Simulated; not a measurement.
# Ba2Ti2O6, r2SCAN +U: a self-consistent calculation at fixed positions

Program: an electronic-structure code (development build), plane waves with its own PAW datasets. The cell matches entry 9014230 of the Crystallography Open Database, at 1.006 times its volume per atom.

## Input

Lengths are in Å, energies in eV and positions fractional. Keys for the starting density, mixing and convergence are left out.

```yaml
crystal:
  lattice:
    - [4.01111601, 0.0, 0.0]
    - [0.01120099, 4.01109597, 0.0]
    - [0.02240198, 0.02234186, 8.0221719]
  atoms:
    - { symbol: Ba, position: [0.0, 0.0, 0.0] }
    - { symbol: Ba, position: [0.0, 0.0, 0.5] }
    - { symbol: Ti, position: [0.488, 0.488, 0.244] }
    - { symbol: Ti, position: [0.488, 0.488, 0.744] }
    - { symbol: O, position: [0.5116, 0.5116, 0.00975] }
    - { symbol: O, position: [0.5116, 0.5116, 0.50975] }
    - { symbol: O, position: [0.0195, 0.5116, 0.2558] }
    - { symbol: O, position: [0.0195, 0.5116, 0.7558] }
    - { symbol: O, position: [0.5116, 0.0195, 0.2558] }
    - { symbol: O, position: [0.5116, 0.0195, 0.7558] }
kpoints:
  mp_grid: { grid: [5, 5, 3], shift: [0.5, 0.5, 0.0] }
magnetization:
  spin_polarized: true
scf:
  occupations: { method: gaussian, width: 0.071 }
hamiltonian:
  pseudopotentials: { kind: paw }
  xc: r2scan
  hubbard:
    projectors: all-electron-ortho-atomic
    sites:
      - { species: Ti, l: d, u_eff: 1.53 }
      - { species: O, l: p, u_eff: 4.0 }
basis:
  ecutwfc: 500
```

## Result

- Free energy: -20356.5320 eV per cell, -2035.6532 eV per atom (its zero depends on the PAW datasets)
- Energy extrapolated to zero smearing: -20356.5320 eV per cell
- Valence electrons: 80
- k-points at the start of the run: 24
- Spin: collinear, with every site's spin moment under 0.01 μB

Electrons near each atom are the smooth valence density's integral over a sphere (radii in Å: Ba 1.40, Ti 1.40, O 0.95). The spheres may overlap, only waves up to 11 Å⁻¹ are summed, and the values aren't ionic charges.

| Atom | Electrons |
|---|---|
| Ba 1 | 7.42 |
| Ba 2 | 7.42 |
| Ti 3 | 11.68 |
| Ti 4 | 11.68 |
| O 5 | 5.81 |
| O 6 | 5.81 |
| O 7 | 5.81 |
| O 8 | 5.81 |
| O 9 | 5.81 |
| O 10 | 5.81 |

Long-wave Fourier components of the smooth valence density, as its integral over the cell times exp(-iG·r), in electrons:

| h k l | d, Å | Re | Im |
|---|---|---|---|
| 0 0 2 | 4.011 | -16.9 | -1.07 |
| 1 0 0 | 4.011 | -16.9 | -1.07 |
| 0 1 0 | 4.011 | -16.9 | -1.07 |
| 0 1 2 | 2.840 | 10.9 | 4.27 |
| 1 0 2 | 2.840 | 10.9 | 4.27 |
| 1 1 0 | 2.840 | 10.9 | 4.27 |
| 0 1 -2 | 2.832 | 10.7 | 0.00 |
| 1 0 -2 | 2.832 | 10.7 | 0.00 |
| 1 -1 0 | 2.832 | 10.7 | 0.00 |
| 1 1 2 | 2.322 | 14.2 | -8.56 |
| 1 -1 2 | 2.314 | 14.5 | -2.86 |
| 1 -1 -2 | 2.314 | 14.5 | 2.86 |
| 1 1 -2 | 2.314 | 14.5 | -2.86 |
| 0 0 4 | 2.006 | 29.5 | -1.93 |

This state isn't known to be the ground state.
